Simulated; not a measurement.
# Ni2Cl4, r2SCAN with spin-orbit coupling: a self-consistent calculation at fixed positions

Program: an electronic-structure code (development build), plane waves with its own PAW datasets. The cell is a known structure type with other elements put in, then strained and with its atoms displaced. It was generated, and needn't be a real material.

## Input

Lengths are in Å, energies in eV and positions fractional. Keys for the starting density, mixing and convergence are left out.

```yaml
crystal:
  lattice:
    - [3.680423, 0.015737, 0.044803]
    - [0.013795, 3.279679, 0.050623]
    - [0.129353, 0.166724, 10.819559]
  atoms:
    - { symbol: Ni, position: [0.001829, 0.482615, 0.004817], spin: 2, spin_axis: [0.01195, 0.01541, 0.99981] }
    - { symbol: Ni, position: [0.473516, 0.976142, 0.505754], spin: -2, spin_axis: [0.01195, 0.01541, 0.99981] }
    - { symbol: Cl, position: [0.215048, 0.979979, 0.134064] }
    - { symbol: Cl, position: [0.309188, 0.512556, 0.641279] }
    - { symbol: Cl, position: [0.682454, 0.530264, 0.374218] }
    - { symbol: Cl, position: [0.825457, 0.998803, 0.880905] }
kpoints:
  mp_grid: { grid: [5, 6, 2], shift: [0.0, 0.5, 0.5] }
magnetization:
  noncollinear: true
  spin_orbit: true
scf:
  occupations: { method: fermi_dirac }
hamiltonian:
  pseudopotentials: { kind: paw_fr }
  xc: r2scan
basis:
  ecutwfc: 500
```

## Result

- Free energy: -16024.5159 eV per cell, -2670.7527 eV per atom (its zero depends on the PAW datasets)
- Energy extrapolated to zero smearing: -16024.4969 eV per cell
- Valence electrons: 64
- k-points at the start of the run: 60
- Spin: spinor wavefunctions
- Total spin moment of the cell: about (0.0, 0.0, 0.0) μB

Electrons near each atom are the smooth valence density's integral over a sphere (radii in Å: Ni 1.38, Cl 1.28). The spheres may overlap, only waves up to 11 Å⁻¹ are summed, and the values aren't ionic charges. The spin moments are the program's own, under a smooth weight round each atom that overlaps its neighbours', so an atom can show some of a neighbour's spin and they needn't add up to the total.

| Atom | Electrons | Spin moment (x, y, z), μB |
|---|---|---|
| Ni 1 | 17.41 | 0.02, 0.02, 1.55 |
| Ni 2 | 17.39 | -0.02, -0.02, -1.55 |
| Cl 3 | 6.27 | 0.00, 0.00, 0.14 |
| Cl 4 | 6.30 | 0.00, 0.00, -0.14 |
| Cl 5 | 6.29 | 0.00, 0.00, -0.14 |
| Cl 6 | 6.32 | 0.00, 0.00, 0.14 |

Long-wave Fourier components of the smooth valence density, as its integral over the cell times exp(-iG·r), in electrons:

| h k l | d, Å | Re | Im |
|---|---|---|---|
| 0 0 1 | 10.813 | 0.42 | 0.09 |
| 0 0 2 | 5.407 | 30.6 | -2.01 |
| 1 0 0 | 3.679 | -0.25 | -3.06 |
| 0 0 3 | 3.604 | 0.78 | 0.13 |
| 1 0 1 | 3.509 | 33.0 | 1.71 |
| 1 0 -1 | 3.458 | 32.3 | 2.26 |
| 0 1 0 | 3.278 | -0.02 | 2.18 |
| 0 1 1 | 3.164 | -16.2 | -3.54 |
| 0 1 -1 | 3.111 | -17.2 | -4.28 |
| 1 0 2 | 3.076 | -13.1 | -0.31 |
| 1 0 -2 | 3.009 | 13.7 | -1.90 |
| 0 1 2 | 2.842 | 0.54 | 0.32 |
| 0 1 -2 | 2.766 | 0.37 | 0.56 |
| 0 0 4 | 2.703 | 13.8 | -1.14 |

This state isn't known to be the ground state.
